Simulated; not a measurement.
# Sn2As2Pt6H2, r2SCAN: a self-consistent calculation at fixed positions

Program: an electronic-structure code (development build), plane waves with its own PAW datasets. The cell is a known structure type with other elements put in, then strained and with its atoms displaced. It was generated, and needn't be a real material.

## Input

Lengths are in Å, energies in eV and positions fractional. Keys for the starting density, mixing and convergence are left out.

```yaml
crystal:
  lattice:
    - [5.239282, -0.013542, 4.562785]
    - [3.965921, -7.047478, 0.025277]
    - [2.6864, 0.010012, -4.546701]
  atoms:
    - { symbol: Sn, position: [0.737552, 0.266596, 0.787225] }
    - { symbol: Sn, position: [0.052215, 0.725421, 0.571747] }
    - { symbol: As, position: [0.351346, 0.289317, 0.251375] }
    - { symbol: As, position: [0.630752, 0.728118, 0.008802] }
    - { symbol: Pt, position: [0.594048, 0.143392, 0.22274] }
    - { symbol: Pt, position: [0.761296, 0.841815, 0.842691] }
    - { symbol: Pt, position: [0.149509, 0.437188, 0.95439] }
    - { symbol: Pt, position: [0.583645, 0.57807, 0.879468] }
    - { symbol: Pt, position: [0.378751, 0.412271, 0.448004] }
    - { symbol: Pt, position: [0.785827, 0.608412, 0.373105] }
    - { symbol: H, position: [0.277351, 0.131018, 0.379176] }
    - { symbol: H, position: [0.382553, 0.850856, 0.997099] }
kpoints:
  mp_grid: { grid: [3, 3, 4], shift: [0.0, 0.0, 0.0] }
magnetization:
  spin_polarized: false
scf:
  occupations: { method: tetrahedron }
  lower_state_search: "off"
hamiltonian:
  pseudopotentials: { kind: paw }
  xc: r2scan
basis:
  ecutwfc: 500
```

## Result

- Free energy: -97003.3052 eV per cell, -8083.6088 eV per atom (its zero depends on the PAW datasets)
- Valence electrons: 168
- k-points at the start of the run: 19
- Spin: not polarised

Electrons near each atom are the smooth valence density's integral over a sphere (radii in Å: Sn 1.40, As 1.40, Pt 1.40, H 0.66). The spheres may overlap, only waves up to 11 Å⁻¹ are summed, and the values aren't ionic charges.

| Atom | Electrons |
|---|---|
| Sn 1 | 12.34 |
| Sn 2 | 12.37 |
| As 3 | 23.08 |
| As 4 | 22.01 |
| Pt 5 | 18.49 |
| Pt 6 | 18.51 |
| Pt 7 | 18.80 |
| Pt 8 | 19.31 |
| Pt 9 | 19.37 |
| Pt 10 | 17.93 |
| H 11 | 0.66 |
| H 12 | 0.65 |

Long-wave Fourier components of the smooth valence density, as its integral over the cell times exp(-iG·r), in electrons:

| h k l | d, Å | Re | Im |
|---|---|---|---|
| 0 1 0 | 7.046 | -44.2 | 4.26 |
| 1 1 0 | 6.155 | -31.2 | 35.6 |
| 1 0 0 | 6.140 | -31.8 | 29.8 |
| 0 0 1 | 4.878 | 16.6 | -1.70 |
| 0 1 1 | 4.868 | -23.8 | 4.86 |
| 1 0 -1 | 4.552 | 4.83 | -1.26 |
| 1 2 0 | 3.876 | 35.8 | -8.16 |
| 1 -1 0 | 3.865 | 33.5 | -3.14 |
| 1 1 -1 | 3.832 | -28.0 | -37.9 |
| 1 -1 -1 | 3.815 | 23.7 | 35.7 |
| 1 1 1 | 3.814 | 0.99 | -0.95 |
| 0 2 0 | 3.523 | -22.7 | -1.98 |
| 0 1 -1 | 3.489 | 25.1 | 7.40 |
| 0 2 1 | 3.478 | -19.5 | 4.00 |

This state isn't known to be the ground state.
